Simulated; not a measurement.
# CeSi2Cr2C, PBE: a self-consistent calculation at fixed positions

Program: an electronic-structure code (development build), plane waves with its own PAW datasets. The cell is strained, with displaced atoms. It was generated, and needn't be a real material.

## Input

Lengths are in Å, energies in eV and positions fractional. Keys for the starting density, mixing and convergence are left out.

```yaml
crystal:
  lattice:
    - [4.118128, -0.066706, -0.105734]
    - [-0.066706, 4.011445, -0.034628]
    - [-0.139267, -0.04561, 5.555771]
  atoms:
    - { symbol: Ce, position: [0.95971, 0.031225, 0.029553] }
    - { symbol: Si, position: [0.497659, 0.490491, 0.221232] }
    - { symbol: Si, position: [0.492025, 0.478102, 0.808803] }
    - { symbol: Cr, position: [0.025668, 0.518897, 0.513836] }
    - { symbol: Cr, position: [0.504472, 0.015196, 0.480438] }
    - { symbol: C, position: [0.991803, 0.974055, 0.497884] }
kpoints:
  mp_grid: { grid: [5, 5, 3], shift: [0.0, 0.0, 0.5] }
magnetization:
  spin_polarized: false
scf:
  occupations: { method: fermi_dirac }
  lower_state_search: "off"
hamiltonian:
  pseudopotentials: { kind: paw }
  xc: pbe
basis:
  ecutwfc: 420
```

## Result

- Free energy: -14855.4366 eV per cell, -2475.9061 eV per atom (its zero depends on the PAW datasets)
- Energy extrapolated to zero smearing: -14855.3008 eV per cell
- Valence electrons: 52
- k-points at the start of the run: 38
- Spin: not polarised

Electrons near each atom are the smooth valence density's integral over a sphere (radii in Å: Ce 1.40, Si 1.40, Cr 1.40, C 1.06). The spheres may overlap, only waves up to 11 Å⁻¹ are summed, and the values aren't ionic charges.

| Atom | Electrons |
|---|---|
| Ce 1 | 9.40 |
| Si 2 | 3.67 |
| Si 3 | 3.52 |
| Cr 4 | 13.85 |
| Cr 5 | 13.74 |
| C 6 | 3.87 |

Long-wave Fourier components of the smooth valence density, as its integral over the cell times exp(-iG·r), in electrons:

| h k l | d, Å | Re | Im |
|---|---|---|---|
| 0 0 1 | 5.550 | -17.7 | -2.29 |
| 1 0 0 | 4.112 | 5.49 | 0.30 |
| 0 1 0 | 4.009 | 5.67 | -1.01 |
| 1 0 -1 | 3.388 | 1.40 | 1.39 |
| 0 1 -1 | 3.278 | 2.12 | 1.23 |
| 1 0 1 | 3.226 | 2.18 | 3.64 |
| 0 1 1 | 3.222 | 1.41 | -4.71 |
| 1 -1 0 | 2.920 | -10.3 | 1.22 |
| 1 1 0 | 2.824 | -9.61 | 4.64 |
| 0 0 2 | 2.775 | 21.7 | -0.46 |
| 1 -1 -1 | 2.609 | 18.0 | 2.21 |
| 1 1 -1 | 2.567 | 18.0 | -3.21 |
| 1 -1 1 | 2.560 | 18.0 | 1.48 |
| 1 1 1 | 2.470 | 17.0 | -3.75 |

This state isn't known to be the ground state.
